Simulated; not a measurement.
# O2LiCr, ωPBEh: a self-consistent calculation at fixed positions

Program: an electronic-structure code (development build), plane waves with its own PAW datasets. The cell matches entry 1532839 of the Crystallography Open Database, at 1.023 times its volume per atom.

## Input

Lengths are in Å, energies in eV and positions fractional. Keys for the starting density, mixing and convergence are left out.

```yaml
crystal:
  lattice:
    - [2.923248, 0.0, 0.0]
    - [-1.461624, 2.531607, 0.0]
    - [0.0, -1.687735, 4.847261]
  atoms:
    - { symbol: O, position: [0.2416, 0.4832, 0.7248] }
    - { symbol: O, position: [0.7584, 0.5168, 0.2752] }
    - { symbol: Li, position: [0.0, 0.0, 0.0] }
    - { symbol: Cr, position: [0.5, 0.0, 0.5], spin: 3.0 }
kpoints:
  mp_grid: { grid: [4, 5, 2], shift: [0, 0, 0] }
magnetization:
  spin_polarized: true
scf:
  occupations: { method: methfessel_paxton, width: 0.0148 }
hamiltonian:
  pseudopotentials: { kind: paw }
  xc: wpbeh
basis:
  ecutwfc: 420
```

## Result

The hybrid ran on the mesh above. Its free energy and density were then corrected to a 7×7×4 mesh, by adding the change that a PBE run showed between the two meshes.

- Free energy: -4721.5822 eV per cell, -1180.3956 eV per atom (its zero depends on the PAW datasets)
- Valence electrons: 29
- Spin: collinear
- Total spin moment of the cell: about 3.0 μB

Electrons near each atom are the smooth valence density's integral over a sphere (radii in Å: O 0.95, Li 1.40, Cr 1.40). The spheres may overlap, only waves up to 11 Å⁻¹ are summed, and the values aren't ionic charges. The spin moments are the program's own, from other spheres that don't overlap.

| Atom | Electrons | Spin moment, μB |
|---|---|---|
| O 1 | 5.79 | 0.03 |
| O 2 | 5.79 | 0.03 |
| Li 3 | 3.22 | 0.00 |
| Cr 4 | 14.03 | 2.48 |

Long-wave Fourier components of the smooth valence density, as its integral over the cell times exp(-iG·r), in electrons:

| h k l | d, Å | Re | Im |
|---|---|---|---|
| 0 0 1 | 4.847 | -10.9 | 0.00 |
| 1 0 0 | 2.494 | -6.02 | 0.00 |
| 1 -1 0 | 2.494 | -6.02 | 0.00 |
| 0 1 -1 | 2.494 | -6.02 | 0.00 |
| 0 0 2 | 2.424 | 2.36 | 0.00 |
| 1 0 -1 | 2.391 | 1.99 | 0.00 |
| 1 -1 1 | 2.391 | 1.99 | 0.00 |
| 0 1 0 | 2.391 | 1.99 | 0.00 |
| 1 0 1 | 2.078 | 14.7 | 0.00 |
| 1 -1 -1 | 2.078 | 14.7 | 0.00 |
| 0 1 -2 | 2.078 | 14.7 | 0.00 |
| 0 1 1 | 1.909 | -3.36 | 0.00 |
| 1 0 -2 | 1.909 | -3.37 | 0.00 |
| 1 -1 2 | 1.909 | -3.37 | 0.00 |

This state isn't known to be the ground state. A hybrid can settle in a wrong state on a partly filled d or f shell, so these values are doubtful.
